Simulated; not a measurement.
# LaRbGa2, HSE06: a self-consistent calculation at fixed positions

Program: an electronic-structure code (development build), plane waves with its own PAW datasets. The cell is a known structure type with other elements put in, then strained and with its atoms displaced. It was generated, and needn't be a real material.

## Input

Lengths are in Å, energies in eV and positions fractional. Keys for the starting density, mixing and convergence are left out.

```yaml
crystal:
  lattice:
    - [4.017764, -0.033402, -0.015771]
    - [-2.037809, 3.471012, -0.004515]
    - [-0.008329, -2.32794, 7.163945]
  atoms:
    - { symbol: La, position: [0.476106, 0.981516, 0.497829] }
    - { symbol: Rb, position: [0.020555, 0.99068, 0.003171] }
    - { symbol: Ga, position: [0.249383, 0.469441, 0.66452] }
    - { symbol: Ga, position: [0.763966, 0.552617, 0.338867] }
kpoints:
  mp_grid: { grid: [3, 3, 2], shift: [0, 0, 0] }
magnetization:
  spin_polarized: false
scf:
  occupations: { method: fermi_dirac }
hamiltonian:
  pseudopotentials: { kind: paw }
  xc: hse06
basis:
  ecutwfc: 420
```

## Result

The hybrid ran on the mesh above. Its free energy and density were then corrected to a 5×6×3 mesh, by adding the change that a PBE run showed between the two meshes.

- Free energy: -17087.2305 eV per cell, -4271.8076 eV per atom (its zero depends on the PAW datasets)
- Valence electrons: 46
- k-points at the start of the run: 10
- Spin: not polarised

Electrons near each atom are the smooth valence density's integral over a sphere (radii in Å: La 1.40, Rb 1.40, Ga 1.40). The spheres may overlap, only waves up to 11 Å⁻¹ are summed, and the values aren't ionic charges.

| Atom | Electrons |
|---|---|
| La 1 | 8.85 |
| Rb 2 | 7.52 |
| Ga 3 | 12.30 |
| Ga 4 | 12.33 |

Long-wave Fourier components of the smooth valence density, as its integral over the cell times exp(-iG·r), in electrons:

| h k l | d, Å | Re | Im |
|---|---|---|---|
| 0 0 1 | 7.155 | -14.1 | -0.14 |
| 0 0 2 | 3.578 | 1.14 | 0.15 |
| 1 -1 0 | 3.454 | 4.07 | -0.97 |
| 0 1 -1 | 3.414 | 5.52 | -0.47 |
| 1 0 0 | 3.399 | 0.92 | -1.38 |
| 1 -1 1 | 3.323 | -8.77 | -1.05 |
| 1 0 -1 | 3.292 | -7.49 | 0.70 |
| 0 1 0 | 3.281 | -9.11 | 2.11 |
| 1 -1 -1 | 2.935 | 20.7 | -0.12 |
| 0 1 -2 | 2.914 | 19.6 | 0.10 |
| 1 0 1 | 2.887 | 22.3 | -0.81 |
| 1 -1 2 | 2.708 | 13.4 | -0.94 |
| 1 0 -2 | 2.702 | 15.2 | -1.00 |
| 0 1 1 | 2.682 | 12.6 | -1.23 |

This state isn't known to be the ground state.
